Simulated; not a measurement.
# GeS, r2SCAN: a self-consistent calculation at fixed positions

Program: an electronic-structure code (development build), plane waves with its own PAW datasets. The system is an isolated atom, molecule or cluster in a periodic box.

## Input

Lengths are in Å, energies in eV and positions fractional. Keys for the starting density, mixing and convergence are left out.

```yaml
crystal:
  lattice:
    - [12.464907, 0.0, 0.0]
    - [0.0, 12.464907, 0.0]
    - [0.0, 0.0, 12.464907]
  atoms:
    - { symbol: Ge, position: [0.5, 0.5, 0.395766848], spin: 2.0 }
    - { symbol: S, position: [0.5, 0.5, 0.604233152] }
kpoints:
  mp_grid: { grid: [1, 1, 1], shift: [0.0, 0.0, 0.0] }
magnetization:
  spin_polarized: true
scf:
  occupations: { method: gaussian, width: 0.0888 }
hamiltonian:
  pseudopotentials: { kind: paw }
  xc: r2scan
basis:
  ecutwfc: 500
```

## Result

- Free energy: -5205.5061 eV per cell, -2602.7530 eV per atom (its zero depends on the PAW datasets)
- Energy extrapolated to zero smearing: -5205.5061 eV per cell
- Valence electrons: 20
- k-points at the start of the run: 1
- Spin: collinear
- Total spin moment of the cell: about 0.0 μB

Electrons near each atom are the smooth valence density's integral over a sphere (radii in Å: Ge 1.40, S 1.32). The spheres may overlap, only waves up to 11 Å⁻¹ are summed, and the values aren't ionic charges. The spin moments are the program's own, from other spheres that don't overlap.

| Atom | Electrons | Spin moment, μB |
|---|---|---|
| Ge 1 | 12.28 | 0.23 |
| S 2 | 4.91 | -0.47 |

Long-wave Fourier components of the smooth valence density, as its integral over the cell times exp(-iG·r), in electrons:

| h k l | d, Å | Re | Im |
|---|---|---|---|
| 0 0 1 | 12.465 | -15.4 | -4.45 |
| 0 1 0 | 12.465 | -19.3 | 0.00 |
| 1 0 0 | 12.465 | -19.3 | 0.00 |
| 0 1 1 | 8.814 | 14.8 | 4.45 |
| 0 1 -1 | 8.814 | 14.8 | -4.45 |
| 1 0 1 | 8.814 | 14.8 | 4.45 |
| 1 0 -1 | 8.814 | 14.8 | -4.45 |
| 1 1 0 | 8.814 | 18.6 | 0.00 |
| 1 -1 0 | 8.814 | 18.6 | 0.00 |
| 1 1 1 | 7.197 | -14.3 | -4.45 |
| 1 1 -1 | 7.197 | -14.3 | 4.45 |
| 1 -1 1 | 7.197 | -14.3 | -4.45 |
| 1 -1 -1 | 7.197 | -14.3 | 4.45 |
| 0 0 2 | 6.232 | 4.64 | 6.91 |

This state isn't known to be the ground state.
